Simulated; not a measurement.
# Ca7I2Tl3, PBE: a self-consistent calculation at fixed positions

Program: an electronic-structure code (development build), plane waves with its own PAW datasets. The cell is a known structure type with other elements put in, at an estimated volume. It was generated, and needn't be a real material.

## Input

Lengths are in Å, energies in eV and positions fractional. Keys for the starting density, mixing and convergence are left out.

```yaml
crystal:
  lattice:
    - [5.282101, 0.0, 0.0]
    - [2.64105, -13.345551, 0.0]
    - [0.0, 0.0, -5.260541]
  atoms:
    - { symbol: Ca, position: [0.0, 0.0, 0.0] }
    - { symbol: I, position: [0.1027, 0.7946, 0.0] }
    - { symbol: I, position: [0.8973, 0.2054, 0.0] }
    - { symbol: Ca, position: [0.40004, 0.19992, 0.0] }
    - { symbol: Ca, position: [0.59996, 0.80008, 0.0] }
    - { symbol: Ca, position: [0.1982, 0.6036, 0.0] }
    - { symbol: Ca, position: [0.8018, 0.3964, 0.0] }
    - { symbol: Tl, position: [0.29317, 0.41366, 0.5] }
    - { symbol: Tl, position: [0.70683, 0.58634, 0.5] }
    - { symbol: Tl, position: [0.5, 0.0, 0.5] }
    - { symbol: Ca, position: [0.0998, 0.8004, 0.5] }
    - { symbol: Ca, position: [0.9002, 0.1996, 0.5] }
kpoints:
  mp_grid: { grid: [4, 2, 4], shift: [0.0, 0.0, 0.5] }
magnetization:
  spin_polarized: false
scf:
  occupations: { method: fermi_dirac }
  lower_state_search: "off"
hamiltonian:
  pseudopotentials: { kind: paw }
  xc: pbe
basis:
  ecutwfc: 420
```

## Result

- Free energy: -62074.5501 eV per cell, -5172.8792 eV per atom (its zero depends on the PAW datasets)
- Energy extrapolated to zero smearing: -62074.4137 eV per cell
- Valence electrons: 143
- k-points at the start of the run: 12
- Spin: not polarised

Electrons near each atom are the smooth valence density's integral over a sphere (radii in Å: Ca 1.40, I 1.40, Tl 1.40). The spheres may overlap, only waves up to 11 Å⁻¹ are summed, and the values aren't ionic charges.

| Atom | Electrons |
|---|---|
| Ca 1 | 8.59 |
| I 2 | 15.59 |
| I 3 | 15.59 |
| Ca 4 | 8.68 |
| Ca 5 | 8.68 |
| Ca 6 | 8.55 |
| Ca 7 | 8.55 |
| Tl 8 | 11.22 |
| Tl 9 | 11.22 |
| Tl 10 | 11.23 |
| Ca 11 | 8.69 |
| Ca 12 | 8.69 |

Long-wave Fourier components of the smooth valence density, as its integral over the cell times exp(-iG·r), in electrons:

| h k l | d, Å | Re | Im |
|---|---|---|---|
| 0 1 0 | 13.346 | 6.44 | 0.00 |
| 0 2 0 | 6.673 | -18.0 | 0.00 |
| 0 0 1 | 5.261 | 20.3 | 0.00 |
| 1 0 0 | 5.182 | 19.0 | 0.00 |
| 1 1 0 | 5.182 | 19.0 | 0.00 |
| 0 1 1 | 4.894 | 10.1 | 0.00 |
| 0 1 -1 | 4.894 | 10.1 | 0.00 |
| 1 2 0 | 4.542 | -9.71 | 0.00 |
| 1 -1 0 | 4.542 | -9.71 | 0.00 |
| 0 3 0 | 4.449 | -19.6 | 0.00 |
| 0 2 1 | 4.131 | -28.4 | 0.00 |
| 0 2 -1 | 4.131 | -28.4 | 0.00 |
| 1 3 0 | 3.755 | -29.3 | 0.00 |
| 1 -2 0 | 3.755 | -29.3 | 0.00 |

This state isn't known to be the ground state.
